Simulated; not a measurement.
# CoLiO2, LDA with spin-orbit coupling: a self-consistent calculation at fixed positions

Program: an electronic-structure code (development build), plane waves with its own PAW datasets. The cell is a known structure type with other elements put in, at an estimated volume. It was generated, and needn't be a real material.

## Input

Lengths are in Å, energies in eV and positions fractional. Keys for the starting density, mixing and convergence are left out.

```yaml
crystal:
  lattice:
    - [2.995589, 0.0, 0.0]
    - [-1.497794, 0.864753, 4.72814]
    - [1.497794, -2.594259, 0.0]
  atoms:
    - { symbol: Co, position: [0.0, 0.0, 0.0], spin: 3, spin_axis: [0.5, -0.86603, 0.0] }
    - { symbol: Li, position: [0.5, 0.5, 0.5] }
    - { symbol: O, position: [0.25, 0.75, 0.25] }
    - { symbol: O, position: [0.75, 0.25, 0.75] }
kpoints:
  mp_grid: { grid: [7, 4, 7], shift: [0.5, 0.0, 0.5] }
magnetization:
  noncollinear: true
  spin_orbit: true
scf:
  occupations: { method: fermi_dirac }
hamiltonian:
  pseudopotentials: { kind: paw_fr }
  xc: lda
basis:
  ecutwfc: 420
```

## Result

- Free energy: -6375.0786 eV per cell, -1593.7696 eV per atom (its zero depends on the PAW datasets)
- Energy extrapolated to zero smearing: -6375.0611 eV per cell
- Valence electrons: 32
- k-points at the start of the run: 99
- Spin: spinor wavefunctions, with every site's spin moment under 0.01 μB

Electrons near each atom are the smooth valence density's integral over a sphere (radii in Å: Co 1.39, Li 1.40, O 0.95). The spheres may overlap, only waves up to 11 Å⁻¹ are summed, and the values aren't ionic charges.

| Atom | Electrons |
|---|---|
| Co 1 | 16.70 |
| Li 2 | 3.40 |
| O 3 | 5.53 |
| O 4 | 5.53 |

Long-wave Fourier components of the smooth valence density, as its integral over the cell times exp(-iG·r), in electrons:

| h k l | d, Å | Re | Im |
|---|---|---|---|
| 0 1 0 | 4.728 | 12.4 | 0.00 |
| 0 0 1 | 2.552 | 9.70 | 0.00 |
| 1 0 0 | 2.552 | 9.70 | 0.00 |
| 1 -1 1 | 2.552 | 9.70 | 0.00 |
| 0 1 -1 | 2.436 | 5.28 | 0.00 |
| 1 -1 0 | 2.436 | 5.28 | 0.00 |
| 1 0 1 | 2.436 | 5.28 | 0.00 |
| 0 2 0 | 2.364 | 5.28 | 0.00 |
| 0 1 1 | 2.094 | 17.7 | 0.00 |
| 1 1 0 | 2.094 | 17.7 | 0.00 |
| 1 -2 1 | 2.094 | 17.7 | 0.00 |
| 0 2 -1 | 1.915 | 7.79 | 0.00 |
| 1 -2 0 | 1.915 | 7.79 | 0.00 |
| 1 1 1 | 1.915 | 7.79 | 0.00 |

This state isn't known to be the ground state.
